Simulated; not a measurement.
# SrTiO3, HSE06: a self-consistent calculation at fixed positions

Program: an electronic-structure code (development build), plane waves with its own PAW datasets. The cell is a known structure type with other elements put in, at an estimated volume. It was generated, and needn't be a real material.

## Input

Lengths are in Å, energies in eV and positions fractional. Keys for the starting density, mixing and convergence are left out.

```yaml
crystal:
  lattice:
    - [4.018702, 0.0, 0.0]
    - [0.0, 4.018702, 0.0]
    - [0.0, 0.0, 4.018702]
  atoms:
    - { symbol: Sr, position: [0.0, 0.0, 0.0], spin: 0.0 }
    - { symbol: Ti, position: [0.5, 0.5, 0.5], spin: 1.0 }
    - { symbol: O, position: [0.0, 0.0, 0.5], spin: 0.0 }
    - { symbol: O, position: [0.5, 0.0, 0.0], spin: 0.0 }
    - { symbol: O, position: [0.0, 0.5, 0.0], spin: 0.0 }
kpoints:
  mp_grid: { grid: [3, 3, 3], shift: [0, 0, 0] }
magnetization:
  spin_polarized: true
scf:
  occupations: { method: fermi_dirac }
hamiltonian:
  pseudopotentials: { kind: paw }
  xc: hse06
basis:
  ecutwfc: 420
```

## Result

The hybrid ran on the mesh above. Its free energy and density were then corrected to a 5×5×5 mesh, by adding the change that a PBE run showed between the two meshes.

- Free energy: -7740.2459 eV per cell, -1548.0492 eV per atom (its zero depends on the PAW datasets)
- Valence electrons: 40
- k-points at the start of the run: 4
- Spin: collinear
- Total spin moment of the cell: about 1.9 μB

Electrons near each atom are the smooth valence density's integral over a sphere (radii in Å: Sr 1.40, Ti 1.40, O 0.95). The spheres may overlap, only waves up to 11 Å⁻¹ are summed, and the values aren't ionic charges. The spin moments are the program's own, from other spheres that don't overlap.

| Atom | Electrons | Spin moment, μB |
|---|---|---|
| Sr 1 | 9.52 | 0.00 |
| Ti 2 | 10.21 | 1.77 |
| O 3 | 5.67 | 0.00 |
| O 4 | 5.67 | 0.00 |
| O 5 | 5.67 | 0.00 |

Long-wave Fourier components of the smooth valence density, as its integral over the cell times exp(-iG·r), in electrons:

| h k l | d, Å | Re | Im |
|---|---|---|---|
| 0 0 1 | 4.019 | 2.86 | 0.00 |
| 0 1 0 | 4.019 | 2.86 | 0.00 |
| 1 0 0 | 4.019 | 2.86 | 0.00 |
| 0 1 1 | 2.842 | 6.96 | 0.00 |
| 0 1 -1 | 2.842 | 6.96 | 0.00 |
| 1 0 1 | 2.842 | 6.96 | 0.00 |
| 1 0 -1 | 2.842 | 6.96 | 0.00 |
| 1 1 0 | 2.842 | 6.96 | 0.00 |
| 1 -1 0 | 2.842 | 6.96 | 0.00 |
| 1 1 1 | 2.320 | -13.5 | 0.00 |
| 1 1 -1 | 2.320 | -13.5 | 0.00 |
| 1 -1 1 | 2.320 | -13.5 | 0.00 |
| 1 -1 -1 | 2.320 | -13.5 | 0.00 |
| 0 0 2 | 2.009 | 16.5 | 0.00 |

This state isn't known to be the ground state. A hybrid can settle in a wrong state on a partly filled d or f shell, so these values are doubtful.
